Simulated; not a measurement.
# Nb6Pt2, a composed functional: a self-consistent calculation at fixed positions

Program: an electronic-structure code (development build), plane waves with its own PAW datasets. The cell matches entry 1537863 of the Crystallography Open Database, at 0.973 times its volume per atom.

## Input

Lengths are in Å, energies in eV and positions fractional. Keys for the starting density, mixing and convergence are left out.

```yaml
crystal:
  lattice:
    - [5.11191686, 0.0, 0.0]
    - [0.0, 5.11191686, 0.0]
    - [0.0, 0.0, 5.11191686]
  atoms:
    - { symbol: Nb, position: [0.25, 0.0, 0.5] }
    - { symbol: Nb, position: [0.5, 0.75, 0.0] }
    - { symbol: Nb, position: [0.75, 0.0, 0.5] }
    - { symbol: Nb, position: [0.5, 0.25, 0.0] }
    - { symbol: Nb, position: [0.0, 0.5, 0.75] }
    - { symbol: Nb, position: [0.0, 0.5, 0.25] }
    - { symbol: Pt, position: [0.0, 0.0, 0.0] }
    - { symbol: Pt, position: [0.5, 0.5, 0.5] }
kpoints:
  mp_grid: { grid: [4, 4, 4], shift: [0.0, 0.0, 0.0] }
magnetization:
  spin_polarized: false
scf:
  occupations: { method: fermi_dirac }
  lower_state_search: "off"
hamiltonian:
  pseudopotentials: { kind: paw }
  xc: { exchange: r2scan, correlation: pbe }
basis:
  ecutwfc: 500
```

## Result

- Free energy: -52451.4521 eV per cell, -6556.4315 eV per atom (its zero depends on the PAW datasets)
- Energy extrapolated to zero smearing: -52451.3140 eV per cell
- Valence electrons: 114
- k-points at the start of the run: 10
- Spin: not polarised

Electrons near each atom are the smooth valence density's integral over a sphere (radii in Å: Nb 1.40, Pt 1.40). The spheres may overlap, only waves up to 11 Å⁻¹ are summed, and the values aren't ionic charges.

| Atom | Electrons |
|---|---|
| Nb 1 | 11.54 |
| Nb 2 | 11.54 |
| Nb 3 | 11.54 |
| Nb 4 | 11.54 |
| Nb 5 | 11.54 |
| Nb 6 | 11.54 |
| Pt 7 | 17.26 |
| Pt 8 | 17.26 |

Long-wave Fourier components of the smooth valence density, as its integral over the cell times exp(-iG·r), in electrons:

| h k l | d, Å | Re | Im |
|---|---|---|---|
| 0 1 1 | 3.615 | 8.88 | 0.00 |
| 0 1 -1 | 3.615 | 8.88 | 0.00 |
| 1 0 1 | 3.615 | 8.88 | 0.00 |
| 1 0 -1 | 3.615 | 8.88 | 0.00 |
| 1 1 0 | 3.615 | 8.88 | 0.00 |
| 1 -1 0 | 3.615 | 8.88 | 0.00 |
| 0 0 2 | 2.556 | 29.6 | 0.00 |
| 0 2 0 | 2.556 | 29.6 | 0.00 |
| 2 0 0 | 2.556 | 29.6 | 0.00 |
| 0 1 2 | 2.286 | 18.6 | 0.00 |
| 0 1 -2 | 2.286 | 18.6 | 0.00 |
| 0 2 1 | 2.286 | -18.6 | 0.00 |
| 0 2 -1 | 2.286 | -18.6 | 0.00 |
| 1 0 2 | 2.286 | -18.6 | 0.00 |

This state isn't known to be the ground state.
